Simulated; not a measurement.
# KBr, PBE0 with spin-orbit coupling: a self-consistent calculation at fixed positions

Program: an electronic-structure code (development build), plane waves with its own PAW datasets. The cell is a known structure type with other elements put in, at an estimated volume. It was generated, and needn't be a real material.

## Input

Lengths are in Å, energies in eV and positions fractional. Keys for the starting density, mixing and convergence are left out.

```yaml
crystal:
  lattice:
    - [0.0, 3.291553, 3.291553]
    - [3.291553, 0.0, 3.291553]
    - [3.291553, 3.291553, 0.0]
  atoms:
    - { symbol: K, position: [0.0, 0.0, 0.0] }
    - { symbol: Br, position: [0.5, 0.5, 0.5] }
kpoints:
  mp_grid: { grid: [3, 3, 3], shift: [0, 0, 0] }
magnetization:
  noncollinear: true
  spin_orbit: true
scf:
  occupations: { method: fermi_dirac }
hamiltonian:
  pseudopotentials: { kind: paw_fr }
  xc: pbe0
basis:
  ecutwfc: 420
```

## Result

The hybrid ran on the mesh above. Its free energy and density were then corrected to a 5×5×5 mesh, by adding the change that a PBE run showed between the two meshes.

- Free energy: -4326.7386 eV per cell, -2163.3693 eV per atom (its zero depends on the PAW datasets)
- Valence electrons: 16
- k-points at the start of the run: 4
- Spin: spinor wavefunctions, with every site's spin moment under 0.01 μB

Electrons near each atom are the smooth valence density's integral over a sphere (radii in Å: K 1.40, Br 1.40). The spheres may overlap, only waves up to 11 Å⁻¹ are summed, and the values aren't ionic charges.

| Atom | Electrons |
|---|---|
| K 1 | 7.82 |
| Br 2 | 6.13 |

Long-wave Fourier components of the smooth valence density, as its integral over the cell times exp(-iG·r), in electrons:

| h k l | d, Å | Re | Im |
|---|---|---|---|
| 0 0 1 | 3.801 | 1.88 | 0.00 |
| 0 1 0 | 3.801 | 1.88 | 0.00 |
| 1 0 0 | 3.801 | 1.88 | 0.00 |
| 1 1 1 | 3.801 | 1.88 | 0.00 |
| 0 1 1 | 3.292 | 8.89 | 0.00 |
| 1 0 1 | 3.292 | 8.89 | 0.00 |
| 1 1 0 | 3.292 | 8.89 | 0.00 |
| 0 1 -1 | 2.328 | 5.24 | 0.00 |
| 1 0 -1 | 2.328 | 5.24 | 0.00 |
| 1 1 2 | 2.328 | 5.24 | 0.00 |
| 1 2 1 | 2.328 | 5.24 | 0.00 |
| 1 -1 0 | 2.328 | 5.24 | 0.00 |
| 2 1 1 | 2.328 | 5.24 | 0.00 |
| 0 1 2 | 1.985 | 2.24 | 0.00 |

This state isn't known to be the ground state.
